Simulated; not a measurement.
# NaCrS2, a composed functional: a self-consistent calculation at fixed positions

Program: an electronic-structure code (development build), plane waves with its own PAW datasets. The cell is strained, with displaced atoms. It was generated, and needn't be a real material.

## Input

Lengths are in Å, energies in eV and positions fractional. Keys for the starting density, mixing and convergence are left out.

```yaml
crystal:
  lattice:
    - [1.905466, 3.136755, -0.006204]
    - [-1.773943, 3.06082, -0.002208]
    - [-0.051147, -2.074733, 6.58117]
  atoms:
    - { symbol: Na, position: [0.501488, 0.501441, 0.482621] }
    - { symbol: Cr, position: [0.035252, 0.055906, 0.037064], spin: 3.0 }
    - { symbol: S, position: [0.187705, 0.316575, 0.780525] }
    - { symbol: S, position: [0.691507, 0.742989, 0.202668] }
kpoints:
  mp_grid: { grid: [3, 4, 2], shift: [0, 0, 0] }
magnetization:
  spin_polarized: true
scf:
  occupations: { method: fermi_dirac }
hamiltonian:
  pseudopotentials: { kind: paw }
  xc: { exchange: pbe, correlation: pbe, exx: { coeff: 0.084 } }
basis:
  ecutwfc: 420
```

## Result

The hybrid ran on the mesh above. Its free energy and density were then corrected to a 6×6×3 mesh, by adding the change that a PBE run showed between the two meshes.

- Free energy: -6671.6985 eV per cell, -1667.9246 eV per atom (its zero depends on the PAW datasets)
- Valence electrons: 35
- k-points at the start of the run: 14
- Spin: collinear
- Total spin moment of the cell: about 3.0 μB

Electrons near each atom are the smooth valence density's integral over a sphere (radii in Å: Na 1.40, Cr 1.40, S 1.32). The spheres may overlap, only waves up to 11 Å⁻¹ are summed, and the values aren't ionic charges. The spin moments are the program's own, from other spheres that don't overlap.

| Atom | Electrons | Spin moment, μB |
|---|---|---|
| Na 1 | 8.34 | 0.00 |
| Cr 2 | 13.25 | 2.68 |
| S 3 | 5.26 | -0.10 |
| S 4 | 5.55 | -0.04 |

Long-wave Fourier components of the smooth valence density, as the integral over the cell of the density times exp(-iG·r), in electrons:

| h k l | d, Å | Re | Im |
|---|---|---|---|
| 0 0 1 | 6.578 | 6.58 | -3.59 |
| 0 0 2 | 3.289 | 10.1 | -3.50 |
| 1 0 0 | 3.178 | 2.64 | -1.98 |
| 0 1 0 | 3.068 | 0.91 | -2.92 |
| 1 0 -1 | 3.065 | 11.1 | -2.45 |
| 1 1 -1 | 3.061 | 2.08 | -2.33 |
| 0 1 -1 | 2.962 | 10.7 | -0.63 |
| 1 1 0 | 2.952 | 9.37 | -6.15 |
| 1 0 1 | 2.693 | 17.9 | -1.48 |
| 0 1 1 | 2.629 | 16.9 | -4.54 |
| 1 1 -2 | 2.626 | 18.4 | -2.04 |
| 1 0 -2 | 2.500 | 0.34 | 2.83 |
| 0 1 -2 | 2.440 | 1.26 | 2.51 |
| 1 1 1 | 2.433 | -1.98 | -6.71 |

This state isn't known to be the ground state. The atoms' spin moments are those before the correction to the finer mesh. A hybrid can settle in a wrong state on a partly filled d or f shell, so these values are doubtful.
